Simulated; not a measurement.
# Na2I2C6, r2SCAN: a self-consistent calculation at fixed positions

Program: an electronic-structure code (development build), plane waves with its own PAW datasets. The cell is a known structure type with other elements put in, at an estimated volume, with no exact symmetry. It was generated, and needn't be a real material.

## Input

Lengths are in Å, energies in eV and positions fractional. Keys for the starting density, mixing and convergence are left out.

```yaml
crystal:
  lattice:
    - [4.639425, 0.0, 0.0]
    - [-1.656114, 5.606737, 0.0]
    - [-0.004766, -0.040906, 7.356567]
  atoms:
    - { symbol: Na, position: [0.9215, 0.00166, 0.7947] }
    - { symbol: Na, position: [0.92336, 0.00331, 0.30214] }
    - { symbol: I, position: [0.5795, 0.30618, 0.04906] }
    - { symbol: I, position: [0.6394, 0.40551, 0.55046] }
    - { symbol: C, position: [0.95295, 0.26784, 0.04899] }
    - { symbol: C, position: [0.9294, 0.25243, 0.5498] }
    - { symbol: C, position: [0.7595, 0.60987, 0.36341] }
    - { symbol: C, position: [0.43523, 0.10617, 0.85905] }
    - { symbol: C, position: [0.43736, 0.10889, 0.23935] }
    - { symbol: C, position: [0.75513, 0.60479, 0.74305] }
kpoints:
  mp_grid: { grid: [4, 3, 3], shift: [0.0, 0.0, 0.0] }
magnetization:
  spin_polarized: false
scf:
  occupations: { method: fermi_dirac }
  lower_state_search: "off"
hamiltonian:
  pseudopotentials: { kind: paw }
  xc: r2scan
basis:
  ecutwfc: 500
```

## Result

- Free energy: -19505.7968 eV per cell, -1950.5797 eV per atom (its zero depends on the PAW datasets)
- Energy extrapolated to zero smearing: -19505.6626 eV per cell
- Valence electrons: 76
- k-points at the start of the run: 19
- Spin: not polarised

Electrons near each atom are the smooth valence density's integral over a sphere (radii in Å: Na 1.40, I 1.40, C 1.06). The spheres may overlap, only waves up to 11 Å⁻¹ are summed, and the values aren't ionic charges.

| Atom | Electrons |
|---|---|
| Na 1 | 8.58 |
| Na 2 | 8.58 |
| I 3 | 16.22 |
| I 4 | 16.22 |
| C 5 | 3.71 |
| C 6 | 3.71 |
| C 7 | 3.68 |
| C 8 | 3.69 |
| C 9 | 3.69 |
| C 10 | 3.68 |

Long-wave Fourier components of the smooth valence density, as its integral over the cell times exp(-iG·r), in electrons:

| h k l | d, Å | Re | Im |
|---|---|---|---|
| 0 0 1 | 7.357 | -0.29 | 0.32 |
| 0 1 0 | 5.607 | -0.85 | -28.1 |
| 0 1 -1 | 4.471 | 11.0 | -4.40 |
| 1 0 0 | 4.449 | -5.58 | 29.0 |
| 0 1 1 | 4.447 | 6.27 | -10.2 |
| 1 -1 0 | 4.096 | 10.6 | -21.8 |
| 1 0 -1 | 3.811 | -2.55 | -7.94 |
| 1 0 1 | 3.804 | -7.11 | -5.17 |
| 0 0 2 | 3.678 | 4.75 | -3.50 |
| 1 -1 1 | 3.582 | -4.81 | 1.34 |
| 1 -1 -1 | 3.575 | -4.92 | -1.78 |
| 1 1 0 | 3.086 | 23.1 | 3.11 |
| 0 1 -2 | 3.083 | -9.28 | -30.9 |
| 0 1 2 | 3.068 | -32.7 | -1.18 |

This state isn't known to be the ground state.
